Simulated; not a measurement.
# Al8LiCl, PBE: a self-consistent calculation at fixed positions

Program: an electronic-structure code (development build), plane waves with its own PAW datasets. The cell is a crystal's, with a point defect. It was generated, and needn't be a real material.

## Input

Lengths are in Å, energies in eV and positions fractional. Keys for the starting density, mixing and convergence are left out.

```yaml
crystal:
  lattice:
    - [6.079136, 0.250339, 0.152481]
    - [-2.822768, 4.723829, -0.181581]
    - [0.213971, -0.170688, 7.629224]
  atoms:
    - { symbol: Al, position: [0.975338, 0.988519, 0.008694] }
    - { symbol: Li, position: [0.326053, 0.668115, 0.005336] }
    - { symbol: Al, position: [0.653753, 0.304358, 0.999021] }
    - { symbol: Al, position: [0.976589, 0.622504, 0.102021] }
    - { symbol: Al, position: [0.378665, 0.383925, 0.1438] }
    - { symbol: Al, position: [0.638194, 0.989802, 0.150972] }
    - { symbol: Al, position: [0.368106, 0.98654, 0.849955] }
    - { symbol: Al, position: [0.642229, 0.631342, 0.889322] }
    - { symbol: Al, position: [0.982744, 0.313373, 0.878195] }
    - { symbol: Cl, position: [0.005636, 0.989717, 0.470641] }
kpoints:
  mp_grid: { grid: [4, 4, 3], shift: [0.5, 0.0, 0.0] }
magnetization:
  spin_polarized: false
scf:
  occupations: { method: fermi_dirac, width: 0.0136 }
  lower_state_search: "off"
hamiltonian:
  pseudopotentials: { kind: paw }
  xc: pbe
total_charge: -1
basis:
  ecutwfc: 420
```

## Result

- Free energy: -5563.6230 eV per cell, -556.3623 eV per atom (its zero depends on the PAW datasets)
- Energy extrapolated to zero smearing: -5563.6214 eV per cell
- Valence electrons: 35
- k-points at the start of the run: 24
- Spin: not polarised

Electrons near each atom are the smooth valence density's integral over a sphere (radii in Å: Al 1.40, Li 1.40, Cl 1.28). The spheres may overlap, only waves up to 11 Å⁻¹ are summed, and the values aren't ionic charges.

| Atom | Electrons |
|---|---|
| Al 1 | 3.06 |
| Li 2 | 4.21 |
| Al 3 | 3.78 |
| Al 4 | 2.73 |
| Al 5 | 2.36 |
| Al 6 | 2.48 |
| Al 7 | 2.29 |
| Al 8 | 2.67 |
| Al 9 | 2.64 |
| Cl 10 | 6.14 |

Long-wave Fourier components of the smooth valence density, as its integral over the cell times exp(-iG·r), in electrons:

| h k l | d, Å | Re | Im |
|---|---|---|---|
| 0 0 1 | 7.615 | 10.9 | -1.49 |
| 1 0 0 | 5.346 | 4.14 | 0.17 |
| 1 -1 0 | 4.940 | 4.17 | 0.50 |
| 0 1 0 | 4.832 | 4.49 | 1.01 |
| 1 0 1 | 4.424 | -5.78 | -0.44 |
| 1 0 -1 | 4.328 | -6.01 | 0.83 |
| 1 -1 1 | 4.283 | -5.85 | 0.22 |
| 0 1 -1 | 4.170 | -6.31 | 1.20 |
| 1 -1 -1 | 4.018 | -6.06 | 2.63 |
| 0 1 1 | 3.995 | -5.75 | 0.13 |
| 0 0 2 | 3.808 | 9.27 | 1.48 |
| 1 0 2 | 3.136 | 3.39 | 0.64 |
| 1 -1 2 | 3.123 | 2.95 | 1.95 |
| 1 0 -2 | 3.068 | 3.25 | -2.35 |

This state isn't known to be the ground state.
